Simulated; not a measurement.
# SrPdSn3, PBE with spin-orbit coupling: a self-consistent calculation at fixed positions

Program: an electronic-structure code (development build), plane waves with its own PAW datasets. The cell is strained, with displaced atoms. It was generated, and needn't be a real material.

## Input

Lengths are in Å, energies in eV and positions fractional. Keys for the starting density, mixing and convergence are left out.

```yaml
crystal:
  lattice:
    - [0.103566, 4.889941, -0.040131]
    - [4.801432, 0.103566, -0.013366]
    - [2.468167, 2.543796, -5.569659]
  atoms:
    - { symbol: Sr, position: [0.996474, 0.000561, 0.009641] }
    - { symbol: Pd, position: [0.632017, 0.649081, 0.72305], spin: 1, spin_axis: [0.37386, 0.38532, -0.84366] }
    - { symbol: Sn, position: [0.739708, 0.24537, 0.510213] }
    - { symbol: Sn, position: [0.244965, 0.744145, 0.515101] }
    - { symbol: Sn, position: [0.41534, 0.410294, 0.194604] }
kpoints:
  mp_grid: { grid: [4, 4, 3], shift: [0.0, 0.5, 0.0] }
magnetization:
  noncollinear: true
  spin_orbit: true
scf:
  occupations: { method: fermi_dirac }
hamiltonian:
  pseudopotentials: { kind: paw_fr }
  xc: pbe
basis:
  ecutwfc: 420
```

## Result

- Free energy: -28601.5901 eV per cell, -5720.3180 eV per atom (its zero depends on the PAW datasets)
- Energy extrapolated to zero smearing: -28601.5619 eV per cell
- Valence electrons: 70
- k-points at the start of the run: 48
- Spin: spinor wavefunctions, with every site's spin moment under 0.01 μB

Electrons near each atom are the smooth valence density's integral over a sphere (radii in Å: Sr 1.40, Pd 1.40, Sn 1.40). The spheres may overlap, only waves up to 11 Å⁻¹ are summed, and the values aren't ionic charges.

| Atom | Electrons |
|---|---|
| Sr 1 | 8.00 |
| Pd 2 | 17.41 |
| Sn 3 | 12.31 |
| Sn 4 | 12.29 |
| Sn 5 | 12.34 |

Long-wave Fourier components of the smooth valence density, as its integral over the cell times exp(-iG·r), in electrons:

| h k l | d, Å | Re | Im |
|---|---|---|---|
| 0 0 1 | 5.542 | -14.3 | 5.97 |
| 1 0 1 | 4.498 | -9.98 | -5.12 |
| 1 0 0 | 4.444 | -12.9 | 5.57 |
| 0 1 1 | 4.412 | -12.2 | -4.45 |
| 0 1 0 | 4.395 | -11.2 | 6.10 |
| 1 1 1 | 3.499 | 9.08 | -1.76 |
| 1 -1 0 | 3.353 | 8.73 | 0.93 |
| 1 1 2 | 2.980 | 20.8 | 1.83 |
| 1 0 2 | 2.971 | 16.7 | 1.81 |
| 1 1 0 | 2.938 | 21.8 | -2.73 |
| 0 1 2 | 2.935 | 16.8 | 0.57 |
| 1 0 -1 | 2.924 | 15.5 | -1.30 |
| 0 1 -1 | 2.920 | 16.6 | -2.41 |
| 1 -1 1 | 2.879 | 19.3 | 2.21 |

This state isn't known to be the ground state.
